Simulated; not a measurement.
# Ba2YCu4O8, PBE +U: a self-consistent calculation at fixed positions

Program: an electronic-structure code (development build), plane waves with its own PAW datasets. The cell is strained, with displaced atoms. It was generated, and needn't be a real material.

## Input

Lengths are in Å, energies in eV and positions fractional. Keys for the starting density, mixing and convergence are left out.

```yaml
crystal:
  lattice:
    - [-3.773992, -0.005967, 0.041303]
    - [-0.00602, -3.790634, 0.077317]
    - [-0.14323, 1.623966, 13.432047]
  atoms:
    - { symbol: Ba, position: [0.506761, 0.638088, 0.272158] }
    - { symbol: Ba, position: [0.501107, 0.366625, 0.72808] }
    - { symbol: "Y", position: [0.508291, 0.501233, 0.998152] }
    - { symbol: Cu, position: [0.994458, 0.220452, 0.426699], spin: 1.0 }
    - { symbol: Cu, position: [0.009279, 0.785649, 0.574389], spin: 1.0 }
    - { symbol: Cu, position: [0.997268, 0.049839, 0.121089], spin: 1.0 }
    - { symbol: Cu, position: [0.990501, 0.937905, 0.874962], spin: 1.0 }
    - { symbol: O, position: [0.995711, 0.144718, 0.289951] }
    - { symbol: O, position: [0.001091, 0.865997, 0.711144] }
    - { symbol: O, position: [0.503213, 0.042767, 0.107636] }
    - { symbol: O, position: [0.502404, 0.955316, 0.894658] }
    - { symbol: O, position: [0.990361, 0.552306, 0.108494] }
    - { symbol: O, position: [0.997639, 0.4444, 0.894814] }
    - { symbol: O, position: [0.992589, 0.715583, 0.438692] }
    - { symbol: O, position: [0.99005, 0.28715, 0.561829] }
kpoints:
  mp_grid: { grid: [5, 5, 2], shift: [0.0, 0.0, 0.0] }
magnetization:
  spin_polarized: true
scf:
  occupations: { method: cold, width: 0.1638 }
hamiltonian:
  pseudopotentials: { kind: paw }
  xc: pbe
  hubbard:
    projectors: all-electron-ortho-atomic
    sites: [{ species: Cu, l: d, u: 2.88, j: 0.7 }]
basis:
  ecutwfc: 420
```

## Result

- Free energy: -46790.2091 eV per cell, -3119.3473 eV per atom (its zero depends on the PAW datasets)
- Energy extrapolated to zero smearing: -46790.2111 eV per cell
- Valence electrons: 155
- k-points at the start of the run: 26
- Spin: collinear
- Total spin moment of the cell: about 0.4 μB

Electrons near each atom are the smooth valence density's integral over a sphere (radii in Å: Ba 1.40, Y 1.40, Cu 1.40, O 0.95). The spheres may overlap, only waves up to 11 Å⁻¹ are summed, and the values aren't ionic charges. The spin moments are the program's own, from other spheres that don't overlap.

| Atom | Electrons | Spin moment, μB |
|---|---|---|
| Ba 1 | 7.41 | 0.00 |
| Ba 2 | 7.42 | 0.00 |
| Y 3 | 9.03 | 0.00 |
| Cu 4 | 19.67 | 0.13 |
| Cu 5 | 19.63 | 0.15 |
| Cu 6 | 19.49 | 0.06 |
| Cu 7 | 19.47 | -0.02 |
| O 8 | 5.66 | 0.02 |
| O 9 | 5.67 | 0.02 |
| O 10 | 5.71 | 0.02 |
| O 11 | 5.72 | -0.01 |
| O 12 | 5.71 | 0.02 |
| O 13 | 5.72 | -0.01 |
| O 14 | 5.68 | 0.02 |
| O 15 | 5.68 | 0.03 |

Long-wave Fourier components of the smooth valence density, as its integral over the cell times exp(-iG·r), in electrons:

| h k l | d, Å | Re | Im |
|---|---|---|---|
| 0 0 1 | 13.460 | 5.92 | 0.42 |
| 0 0 2 | 6.730 | 19.5 | 0.06 |
| 0 0 3 | 4.487 | -22.2 | -0.33 |
| 1 0 0 | 3.773 | 66.8 | 2.64 |
| 0 1 0 | 3.772 | 27.3 | 0.94 |
| 0 1 -1 | 3.731 | 27.9 | 0.58 |
| 1 0 1 | 3.654 | -21.7 | 1.68 |
| 1 0 -1 | 3.613 | -22.8 | 1.09 |
| 0 1 1 | 3.542 | -7.26 | 1.25 |
| 0 1 -2 | 3.441 | -12.3 | 0.63 |
| 0 0 4 | 3.365 | -37.2 | -0.61 |
| 1 0 2 | 3.322 | 17.4 | 0.10 |
| 1 0 -2 | 3.261 | 20.3 | 0.55 |
| 0 1 2 | 3.159 | 5.89 | -1.27 |

This state isn't known to be the ground state.
